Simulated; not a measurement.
# Ta4V2B2Mg2Si2Ce, r2SCAN: a self-consistent calculation at fixed positions

Program: an electronic-structure code (development build), plane waves with its own PAW datasets. The cell is a stack of two films. It was generated, and needn't be a real material.

## Input

Lengths are in Å, energies in eV and positions fractional. Keys for the starting density, mixing and convergence are left out.

```yaml
crystal:
  lattice:
    - [4.419622, -0.088083, -0.053301]
    - [-0.122009, 5.777161, -0.108128]
    - [-0.116898, -0.171203, 9.512108]
  atoms:
    - { symbol: Ta, position: [0.45106, 0.217548, 0.103571] }
    - { symbol: Ta, position: [0.944633, 0.71692, 0.34237] }
    - { symbol: Ta, position: [0.440888, 0.72867, 0.11563] }
    - { symbol: Ta, position: [0.947252, 0.239148, 0.337961] }
    - { symbol: V, position: [0.959772, 0.482955, 0.113817] }
    - { symbol: V, position: [0.427473, 0.973437, 0.342953] }
    - { symbol: B, position: [0.944813, 0.980917, 0.114037] }
    - { symbol: B, position: [0.458534, 0.496918, 0.33038] }
    - { symbol: Mg, position: [0.803458, 0.024067, 0.602075] }
    - { symbol: Mg, position: [0.304986, 0.045433, 0.836533] }
    - { symbol: Si, position: [0.806593, 0.819259, 0.839143] }
    - { symbol: Si, position: [0.822258, 0.290885, 0.859512] }
    - { symbol: Ce, position: [0.310532, 0.537182, 0.59754] }
kpoints:
  mp_grid: { grid: [4, 3, 2], shift: [0.0, 0.5, 0.0] }
magnetization:
  spin_polarized: false
scf:
  occupations: { method: fermi_dirac, width: 0.0184 }
  lower_state_search: standard
hamiltonian:
  pseudopotentials: { kind: paw }
  xc: r2scan
basis:
  ecutwfc: 500
```

## Result

- Free energy: -57639.4101 eV per cell, -4433.8008 eV per atom (its zero depends on the PAW datasets)
- Energy extrapolated to zero smearing: -57639.4027 eV per cell
- Valence electrons: 124
- k-points at the start of the run: 14
- Spin: not polarised

Electrons near each atom are the smooth valence density's integral over a sphere (radii in Å: Ta 1.40, V 1.40, B 1.15, Mg 1.40, Si 1.40, Ce 1.40). The spheres may overlap, only waves up to 11 Å⁻¹ are summed, and the values aren't ionic charges.

| Atom | Electrons |
|---|---|
| Ta 1 | 11.26 |
| Ta 2 | 11.39 |
| Ta 3 | 11.34 |
| Ta 4 | 11.28 |
| V 5 | 12.59 |
| V 6 | 12.46 |
| B 7 | 2.45 |
| B 8 | 2.61 |
| Mg 9 | 9.03 |
| Mg 10 | 9.24 |
| Si 11 | 3.15 |
| Si 12 | 3.17 |
| Ce 13 | 9.25 |

Long-wave Fourier components of the smooth valence density, as its integral over the cell times exp(-iG·r), in electrons:

| h k l | d, Å | Re | Im |
|---|---|---|---|
| 0 0 1 | 9.505 | 1.54 | -32.6 |
| 0 1 0 | 5.771 | 8.15 | -1.07 |
| 0 1 -1 | 5.017 | -8.67 | -11.8 |
| 0 1 1 | 4.853 | -2.89 | 3.20 |
| 0 0 2 | 4.753 | -8.51 | -5.76 |
| 1 0 0 | 4.416 | -0.41 | -4.51 |
| 1 0 -1 | 4.044 | -9.20 | -2.48 |
| 1 0 1 | 3.966 | -5.79 | -8.04 |
| 0 1 -2 | 3.738 | -7.19 | -19.1 |
| 0 1 2 | 3.603 | -6.23 | 17.3 |
| 1 -1 0 | 3.580 | -15.1 | 2.56 |
| 1 1 0 | 3.438 | -11.7 | -2.79 |
| 1 -1 1 | 3.353 | -7.51 | -0.30 |
| 1 -1 -1 | 3.347 | -0.40 | -26.7 |

This state isn't known to be the ground state.
